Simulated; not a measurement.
# Sb4Lu2, a composed functional: a self-consistent calculation at fixed positions

Program: an electronic-structure code (development build), plane waves with its own PAW datasets. The cell is a known structure type with other elements put in, at an estimated volume. It was generated, and needn't be a real material.

## Input

Lengths are in Å, energies in eV and positions fractional. Keys for the starting density, mixing and convergence are left out.

```yaml
crystal:
  lattice:
    - [0.0, 4.812294, 0.0]
    - [4.812294, 0.0, 0.0]
    - [2.406147, 2.406147, -7.4982]
  atoms:
    - { symbol: Sb, position: [0.414, 0.414, 0.172] }
    - { symbol: Sb, position: [0.164, 0.664, 0.672] }
    - { symbol: Sb, position: [0.336, 0.836, 0.328] }
    - { symbol: Sb, position: [0.586, 0.586, 0.828] }
    - { symbol: Lu, position: [0.0, 0.0, 0.0] }
    - { symbol: Lu, position: [0.75, 0.25, 0.5] }
kpoints:
  mp_grid: { grid: [2, 2, 1], shift: [0, 0, 0] }
magnetization:
  spin_polarized: false
scf:
  occupations: { method: fermi_dirac }
hamiltonian:
  pseudopotentials: { kind: paw }
  xc: { preset: r2scan0, exx: 0.327 }
basis:
  ecutwfc: 500
```

## Result

The hybrid ran on the mesh above. Its free energy and density were then corrected to a 4×4×3 mesh, by adding the change that an r2SCAN run showed between the two meshes.

- Free energy: -55469.0771 eV per cell, -9244.8462 eV per atom (its zero depends on the PAW datasets)
- Valence electrons: 110
- k-points at the start of the run: 3
- Spin: not polarised

Electrons near each atom are the smooth valence density's integral over a sphere (radii in Å: Sb 1.40, Lu 1.40). The spheres may overlap, only waves up to 11 Å⁻¹ are summed, and the values aren't ionic charges.

| Atom | Electrons |
|---|---|
| Sb 1 | 13.35 |
| Sb 2 | 13.35 |
| Sb 3 | 13.35 |
| Sb 4 | 13.35 |
| Lu 5 | 22.54 |
| Lu 6 | 22.54 |

Long-wave Fourier components of the smooth valence density, as its integral over the cell times exp(-iG·r), in electrons:

| h k l | d, Å | Re | Im |
|---|---|---|---|
| 0 1 0 | 4.582 | 0.61 | -0.61 |
| 0 1 1 | 4.582 | 0.62 | 0.62 |
| 1 0 0 | 4.582 | 0.61 | 0.61 |
| 1 0 1 | 4.582 | 0.62 | -0.62 |
| 0 0 2 | 3.749 | 14.6 | 0.00 |
| 0 1 2 | 3.467 | 19.4 | -19.4 |
| 0 1 -1 | 3.467 | 19.3 | 19.3 |
| 1 0 2 | 3.467 | 19.4 | 19.4 |
| 1 0 -1 | 3.467 | 19.3 | -19.3 |
| 1 -1 0 | 3.403 | 0.00 | -0.04 |
| 1 1 0 | 3.099 | 51.7 | 0.00 |
| 1 1 2 | 3.099 | 51.7 | 0.00 |
| 1 -1 1 | 3.099 | 51.7 | 0.00 |
| 1 -1 -1 | 3.099 | 51.7 | 0.00 |

This state isn't known to be the ground state.
